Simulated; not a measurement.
# Au2La2Mg4, a composed functional: a self-consistent calculation at fixed positions

Program: an electronic-structure code (development build), plane waves with its own PAW datasets. The cell is strained, with displaced atoms. It was generated, and needn't be a real material.

## Input

Lengths are in Å, energies in eV and positions fractional. Keys for the starting density, mixing and convergence are left out.

```yaml
crystal:
  lattice:
    - [4.447137, -0.042457, 0.012179]
    - [2.27343, -5.443617, -0.075709]
    - [-0.021817, -0.124772, -8.200847]
  atoms:
    - { symbol: Au, position: [0.768987, 0.45629, 0.749733] }
    - { symbol: Au, position: [0.232087, 0.554939, 0.254716] }
    - { symbol: La, position: [0.08215, 0.86872, 0.753991] }
    - { symbol: La, position: [0.952943, 0.118104, 0.24908] }
    - { symbol: Mg, position: [0.381177, 0.280496, 0.92956] }
    - { symbol: Mg, position: [0.64703, 0.699425, 0.450943] }
    - { symbol: Mg, position: [0.624277, 0.685773, 0.041297] }
    - { symbol: Mg, position: [0.364365, 0.278065, 0.562081] }
kpoints:
  mp_grid: { grid: [3, 2, 1], shift: [0, 0, 0] }
magnetization:
  spin_polarized: false
scf:
  occupations: { method: cold, width: 0.1064 }
hamiltonian:
  pseudopotentials: { kind: paw }
  xc:
    exchange: pbe
    correlation: pbe
    exx: { coeff: 0.112, omega: 0.174 }
basis:
  ecutwfc: 420
```

## Result

The hybrid ran on the mesh above. Its free energy and density were then corrected to a 5×4×3 mesh, by adding the change that a PBE run showed between the two meshes.

- Free energy: -46505.1661 eV per cell, -5813.1458 eV per atom (its zero depends on the PAW datasets)
- Valence electrons: 100
- k-points at the start of the run: 4
- Spin: not polarised

Electrons near each atom are the smooth valence density's integral over a sphere (radii in Å: Au 1.40, La 1.40, Mg 1.40). The spheres may overlap, only waves up to 11 Å⁻¹ are summed, and the values aren't ionic charges.

| Atom | Electrons |
|---|---|
| Au 1 | 17.96 |
| Au 2 | 17.90 |
| La 3 | 8.17 |
| La 4 | 8.14 |
| Mg 5 | 8.98 |
| Mg 6 | 8.97 |
| Mg 7 | 8.99 |
| Mg 8 | 8.96 |

Long-wave Fourier components of the smooth valence density, as its integral over the cell times exp(-iG·r), in electrons:

| h k l | d, Å | Re | Im |
|---|---|---|---|
| 0 0 1 | 8.198 | -0.34 | 2.36 |
| 0 1 0 | 5.420 | -29.4 | 0.73 |
| 0 1 1 | 4.586 | 10.7 | -0.31 |
| 0 1 -1 | 4.459 | -11.0 | 0.33 |
| 1 1 0 | 4.141 | 0.04 | -2.00 |
| 0 0 2 | 4.099 | -16.8 | 2.29 |
| 1 0 0 | 4.087 | -7.46 | -0.68 |
| 1 1 1 | 3.706 | 16.4 | -3.18 |
| 1 1 -1 | 3.687 | -11.8 | 1.41 |
| 1 0 -1 | 3.682 | 14.1 | 2.26 |
| 1 0 1 | 3.633 | -16.4 | -1.56 |
| 0 1 2 | 3.318 | 10.8 | 0.10 |
| 0 1 -2 | 3.223 | 12.0 | 1.35 |
| 1 1 2 | 2.922 | -23.8 | -2.56 |

This state isn't known to be the ground state.
